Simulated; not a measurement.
# Ni5Nd2Si4, a composed functional: a self-consistent calculation at fixed positions

Program: an electronic-structure code (development build), plane waves with its own PAW datasets. The cell is a known structure type with other elements put in, then strained and with its atoms displaced. It was generated, and needn't be a real material.

## Input

Lengths are in Å, energies in eV and positions fractional. Keys for the starting density, mixing and convergence are left out.

```yaml
crystal:
  lattice:
    - [-0.018013, 5.521986, -0.102715]
    - [5.551056, -2.77828, 0.060083]
    - [1.0521, 2.868377, -5.993175]
  atoms:
    - { symbol: Ni, position: [0.534551, 0.515244, 0.479733] }
    - { symbol: Nd, position: [0.062418, 0.81377, 0.638596] }
    - { symbol: Nd, position: [0.96301, 0.192104, 0.362893] }
    - { symbol: Ni, position: [0.455154, 0.271843, 0.868552] }
    - { symbol: Ni, position: [0.044432, 0.732571, 0.123948] }
    - { symbol: Ni, position: [0.539631, 0.740916, 0.121895] }
    - { symbol: Ni, position: [0.948389, 0.28374, 0.85207] }
    - { symbol: Si, position: [0.484476, 0.066099, 0.147619] }
    - { symbol: Si, position: [0.545441, 0.936735, 0.847024] }
    - { symbol: Si, position: [0.352235, 0.601243, 0.855427] }
    - { symbol: Si, position: [0.593536, 0.382257, 0.185396] }
kpoints:
  mp_grid: { grid: [4, 4, 3], shift: [0.0, 0.5, 0.5] }
magnetization:
  spin_polarized: false
scf:
  occupations: { method: methfessel_paxton, width: 0.0813 }
  lower_state_search: "off"
hamiltonian:
  pseudopotentials: { kind: paw }
  xc:
    exchange: { pbe: { weight: 1.0, kappa: 0.928, mu: 0.2526 } }
    correlation: pbe
basis:
  ecutwfc: 420
```

## Result

- Free energy: -46573.6531 eV per cell, -4233.9685 eV per atom (its zero depends on the PAW datasets)
- Energy extrapolated to zero smearing: -46573.6456 eV per cell
- Valence electrons: 134
- k-points at the start of the run: 24
- Spin: not polarised

Electrons near each atom are the smooth valence density's integral over a sphere (radii in Å: Ni 1.38, Nd 1.40, Si 1.40). The spheres may overlap, only waves up to 11 Å⁻¹ are summed, and the values aren't ionic charges.

| Atom | Electrons |
|---|---|
| Ni 1 | 17.74 |
| Nd 2 | 11.48 |
| Nd 3 | 11.54 |
| Ni 4 | 17.73 |
| Ni 5 | 17.91 |
| Ni 6 | 17.94 |
| Ni 7 | 17.92 |
| Si 8 | 4.73 |
| Si 9 | 4.65 |
| Si 10 | 4.29 |
| Si 11 | 4.49 |

Long-wave Fourier components of the smooth valence density, as its integral over the cell times exp(-iG·r), in electrons:

| h k l | d, Å | Re | Im |
|---|---|---|---|
| 0 0 1 | 5.940 | 20.5 | -0.05 |
| 0 1 0 | 5.457 | -16.0 | 1.54 |
| 1 0 1 | 4.719 | 3.07 | 0.08 |
| 1 -1 0 | 4.646 | 11.0 | -2.02 |
| 1 -1 1 | 4.497 | -11.6 | -2.71 |
| 0 1 1 | 4.421 | 34.7 | 1.54 |
| 1 0 0 | 4.362 | -5.43 | 1.97 |
| 0 1 -1 | 3.709 | -22.3 | 1.47 |
| 1 0 2 | 3.263 | -21.5 | -1.68 |
| 1 -1 -1 | 3.164 | -23.6 | 4.40 |
| 1 -2 0 | 3.053 | -23.2 | 0.74 |
| 1 1 1 | 3.049 | -26.1 | 5.04 |
| 1 -1 2 | 3.026 | 0.94 | 1.09 |
| 0 0 2 | 2.970 | 5.01 | 3.16 |

This state isn't known to be the ground state.
